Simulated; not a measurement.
# Cl8Li6Ir, a composed functional +U: a self-consistent calculation at fixed positions

Program: an electronic-structure code (development build), plane waves with its own PAW datasets. The cell is a known structure type with other elements put in, at an estimated volume. It was generated, and needn't be a real material.

## Input

Lengths are in Å, energies in eV and positions fractional. Keys for the starting density, mixing and convergence are left out.

```yaml
crystal:
  lattice:
    - [0.0, 5.140435, 5.140435]
    - [5.140435, 0.0, 5.140435]
    - [5.140435, 5.140435, 0.0]
  atoms:
    - { symbol: Cl, position: [0.757, 0.243, 0.243] }
    - { symbol: Cl, position: [0.243, 0.757, 0.243] }
    - { symbol: Cl, position: [0.243, 0.757, 0.757] }
    - { symbol: Cl, position: [0.757, 0.243, 0.757] }
    - { symbol: Cl, position: [0.243, 0.243, 0.757] }
    - { symbol: Cl, position: [0.757, 0.757, 0.243] }
    - { symbol: Cl, position: [0.25, 0.25, 0.25] }
    - { symbol: Cl, position: [0.75, 0.75, 0.75] }
    - { symbol: Li, position: [0.5, 0.0, 0.0] }
    - { symbol: Li, position: [0.5, 0.0, 0.5] }
    - { symbol: Li, position: [0.0, 0.5, 0.5] }
    - { symbol: Li, position: [0.0, 0.5, 0.0] }
    - { symbol: Li, position: [0.5, 0.5, 0.0] }
    - { symbol: Li, position: [0.0, 0.0, 0.5] }
    - { symbol: Ir, position: [0.0, 0.0, 0.0] }
kpoints:
  mp_grid: { grid: [3, 3, 3], shift: [0.0, 0.0, 0.0] }
magnetization:
  spin_polarized: false
scf:
  occupations: { method: methfessel_paxton, width: 0.0255 }
  lower_state_search: "off"
hamiltonian:
  pseudopotentials: { kind: paw }
  xc: { exchange: r2scan, correlation: pbe }
  hubbard:
    projectors: all-electron-ortho-atomic
    sites: [{ species: Ir, l: d, u_eff: 1.95 }]
basis:
  ecutwfc: 500
```

## Result

- Free energy: -21870.8298 eV per cell, -1458.0553 eV per atom (its zero depends on the PAW datasets)
- Energy extrapolated to zero smearing: -21870.8290 eV per cell
- Valence electrons: 91
- k-points at the start of the run: 4
- Spin: not polarised

Electrons near each atom are the smooth valence density's integral over a sphere (radii in Å: Cl 1.28, Li 1.40, Ir 1.40). The spheres may overlap, only waves up to 11 Å⁻¹ are summed, and the values aren't ionic charges.

| Atom | Electrons |
|---|---|
| Cl 1 | 6.30 |
| Cl 2 | 6.30 |
| Cl 3 | 6.30 |
| Cl 4 | 6.30 |
| Cl 5 | 6.30 |
| Cl 6 | 6.30 |
| Cl 7 | 6.31 |
| Cl 8 | 6.31 |
| Li 9 | 2.60 |
| Li 10 | 2.60 |
| Li 11 | 2.60 |
| Li 12 | 2.60 |
| Li 13 | 2.60 |
| Li 14 | 2.60 |
| Ir 15 | 15.77 |

Eigenvalues of the Hubbard occupation matrices (for one spin):

- Ir 15 5d: 0.49 0.49 0.99 0.99 0.99

Long-wave Fourier components of the smooth valence density, as its integral over the cell times exp(-iG·r), in electrons:

| h k l | d, Å | Re | Im |
|---|---|---|---|
| 0 0 1 | 5.936 | 16.1 | 0.00 |
| 0 1 0 | 5.936 | 16.1 | 0.00 |
| 1 0 0 | 5.936 | 16.1 | 0.00 |
| 1 1 1 | 5.936 | 16.1 | 0.00 |
| 0 1 1 | 5.140 | 9.29 | 0.00 |
| 1 0 1 | 5.140 | 9.29 | 0.00 |
| 1 1 0 | 5.140 | 9.29 | 0.00 |
| 0 1 -1 | 3.635 | 7.80 | 0.00 |
| 1 0 -1 | 3.635 | 7.80 | 0.00 |
| 1 1 2 | 3.635 | 7.80 | 0.00 |
| 1 -1 0 | 3.635 | 7.80 | 0.00 |
| 1 2 1 | 3.635 | 7.80 | 0.00 |
| 2 1 1 | 3.635 | 7.80 | 0.00 |
| 0 1 2 | 3.100 | 9.93 | 0.00 |

This state isn't known to be the ground state.
